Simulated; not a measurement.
# Hg6Cs2TlMo, PBE: a self-consistent calculation at fixed positions

Program: an electronic-structure code (development build), plane waves with its own PAW datasets. The cell is a crystal's, with a point defect. It was generated, and needn't be a real material.

## Input

Lengths are in Å, energies in eV and positions fractional. Keys for the starting density, mixing and convergence are left out.

```yaml
crystal:
  lattice:
    - [0.153056, 5.358932, 5.449381]
    - [5.563543, 0.115929, 5.486507]
    - [5.631331, 5.463846, 0.048142]
  atoms:
    - { symbol: Hg, position: [0.504403, 0.480973, 0.537796] }
    - { symbol: Cs, position: [0.250706, 0.237306, 0.256788] }
    - { symbol: Cs, position: [0.736799, 0.785174, 0.762546] }
    - { symbol: Hg, position: [0.763926, 0.215141, 0.246855] }
    - { symbol: Tl, position: [0.219344, 0.793904, 0.248019] }
    - { symbol: Hg, position: [0.214021, 0.782766, 0.806204] }
    - { symbol: Hg, position: [0.791103, 0.229057, 0.775443] }
    - { symbol: Hg, position: [0.202149, 0.263821, 0.768934] }
    - { symbol: Hg, position: [0.795271, 0.787459, 0.212976] }
    - { symbol: Mo, position: [0.012908, 0.977838, 0.015642] }
kpoints:
  mp_grid: { grid: [3, 3, 3], shift: [0.0, 0.0, 0.5] }
magnetization:
  spin_polarized: false
scf:
  occupations: { method: fermi_dirac }
  lower_state_search: "off"
hamiltonian:
  pseudopotentials: { kind: paw }
  xc: pbe
basis:
  ecutwfc: 420
```

## Result

- Free energy: -110617.6416 eV per cell, -11061.7642 eV per atom (its zero depends on the PAW datasets)
- Energy extrapolated to zero smearing: -110617.5444 eV per cell
- Valence electrons: 165
- k-points at the start of the run: 14
- Spin: not polarised

Electrons near each atom are the smooth valence density's integral over a sphere (radii in Å: Hg 1.40, Cs 1.40, Tl 1.40, Mo 1.40). The spheres may overlap, only waves up to 11 Å⁻¹ are summed, and the values aren't ionic charges.

| Atom | Electrons |
|---|---|
| Hg 1 | 18.56 |
| Cs 2 | 6.70 |
| Cs 3 | 6.70 |
| Hg 4 | 18.62 |
| Tl 5 | 11.47 |
| Hg 6 | 18.87 |
| Hg 7 | 18.70 |
| Hg 8 | 18.63 |
| Hg 9 | 18.88 |
| Mo 10 | 13.71 |

Long-wave Fourier components of the smooth valence density, as its integral over the cell times exp(-iG·r), in electrons:

| h k l | d, Å | Re | Im |
|---|---|---|---|
| 1 1 1 | 6.400 | 12.4 | 6.90 |
| 0 0 1 | 6.327 | 10.7 | 8.76 |
| 0 1 0 | 6.221 | 11.8 | -7.92 |
| 1 0 0 | 6.166 | 16.1 | 6.29 |
| 0 1 1 | 5.517 | 46.7 | -1.66 |
| 1 1 0 | 5.443 | 46.4 | 7.05 |
| 1 0 1 | 5.350 | 57.6 | -2.60 |
| 1 1 2 | 3.921 | 13.8 | 4.40 |
| 1 2 1 | 3.905 | 1.59 | 3.50 |
| 1 0 -1 | 3.845 | 2.64 | -1.01 |
| 2 1 1 | 3.819 | 15.1 | 4.10 |
| 0 1 -1 | 3.813 | 10.6 | 16.8 |
| 1 -1 0 | 3.765 | 11.9 | 1.53 |
| 1 2 2 | 3.367 | -14.2 | 12.3 |

This state isn't known to be the ground state.
